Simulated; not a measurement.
# In5CoNd, r2SCAN +U: a self-consistent calculation at fixed positions

Program: an electronic-structure code (development build), plane waves with its own PAW datasets. The cell is a known structure type with other elements put in, then strained and with its atoms displaced. It was generated, and needn't be a real material.

## Input

Lengths are in Å, energies in eV and positions fractional. Keys for the starting density, mixing and convergence are left out.

```yaml
crystal:
  lattice:
    - [4.640173, 0.007329, -0.010124]
    - [0.007329, 4.631153, 0.003544]
    - [-0.0165, 0.005777, 7.551879]
  atoms:
    - { symbol: In, position: [0.980027, 0.540861, 0.296993] }
    - { symbol: In, position: [0.499378, 0.994948, 0.287921] }
    - { symbol: In, position: [0.024467, 0.508599, 0.68895] }
    - { symbol: In, position: [0.469843, 0.991343, 0.694714] }
    - { symbol: Co, position: [0.984186, 0.026556, 0.503819] }
    - { symbol: In, position: [0.501784, 0.51923, 0.995685] }
    - { symbol: Nd, position: [0.01765, 0.998329, 0.009038] }
kpoints:
  mp_grid: { grid: [4, 4, 3], shift: [0.0, 0.5, 0.5] }
magnetization:
  spin_polarized: false
scf:
  occupations: { method: fermi_dirac }
hamiltonian:
  pseudopotentials: { kind: paw }
  xc: r2scan
  hubbard:
    projectors: all-electron-ortho-atomic
    sites:
      - { species: Co, l: d, u_eff: 1.58 }
      - { species: Nd, l: f, u_eff: 6.46 }
basis:
  ecutwfc: 500
```

## Result

- Free energy: -40531.8084 eV per cell, -5790.2583 eV per atom (its zero depends on the PAW datasets)
- Energy extrapolated to zero smearing: -40531.7499 eV per cell
- Valence electrons: 96
- k-points at the start of the run: 24
- Spin: not polarised

Electrons near each atom are the smooth valence density's integral over a sphere (radii in Å: In 1.40, Co 1.39, Nd 1.40). The spheres may overlap, only waves up to 11 Å⁻¹ are summed, and the values aren't ionic charges.

| Atom | Electrons |
|---|---|
| In 1 | 11.51 |
| In 2 | 11.49 |
| In 3 | 11.51 |
| In 4 | 11.49 |
| Co 5 | 16.56 |
| In 6 | 11.53 |
| Nd 7 | 11.72 |

Eigenvalues of the Hubbard occupation matrices (for one spin):

- Co 5 3d: 0.73 0.77 0.79 0.87 0.89
- Nd 7 4f: 0.00 0.00 0.00 0.00 0.00 0.86 0.96

Long-wave Fourier components of the smooth valence density, as the integral over the cell of the density times exp(-iG·r), in electrons:

| h k l | d, Å | Re | Im |
|---|---|---|---|
| 0 0 1 | 7.552 | -6.83 | -0.71 |
| 1 0 0 | 4.640 | 14.7 | -1.71 |
| 0 1 0 | 4.631 | 15.0 | 2.78 |
| 1 0 -1 | 3.961 | -19.5 | -1.25 |
| 0 1 1 | 3.951 | -12.2 | 1.78 |
| 1 0 1 | 3.946 | -11.7 | -1.78 |
| 0 1 -1 | 3.945 | -15.4 | 3.22 |
| 0 0 2 | 3.776 | 2.62 | -4.04 |
| 1 1 0 | 3.283 | -3.59 | -2.20 |
| 1 -1 0 | 3.273 | -3.80 | 0.35 |
| 1 1 -1 | 3.013 | 9.70 | -1.89 |
| 1 1 1 | 3.009 | 11.6 | -0.10 |
| 1 -1 -1 | 3.007 | 13.4 | -2.64 |
| 1 -1 1 | 2.998 | 8.58 | -2.32 |

This state isn't known to be the ground state. Spin polarisation was switched off, and a magnetic state may lie much lower.
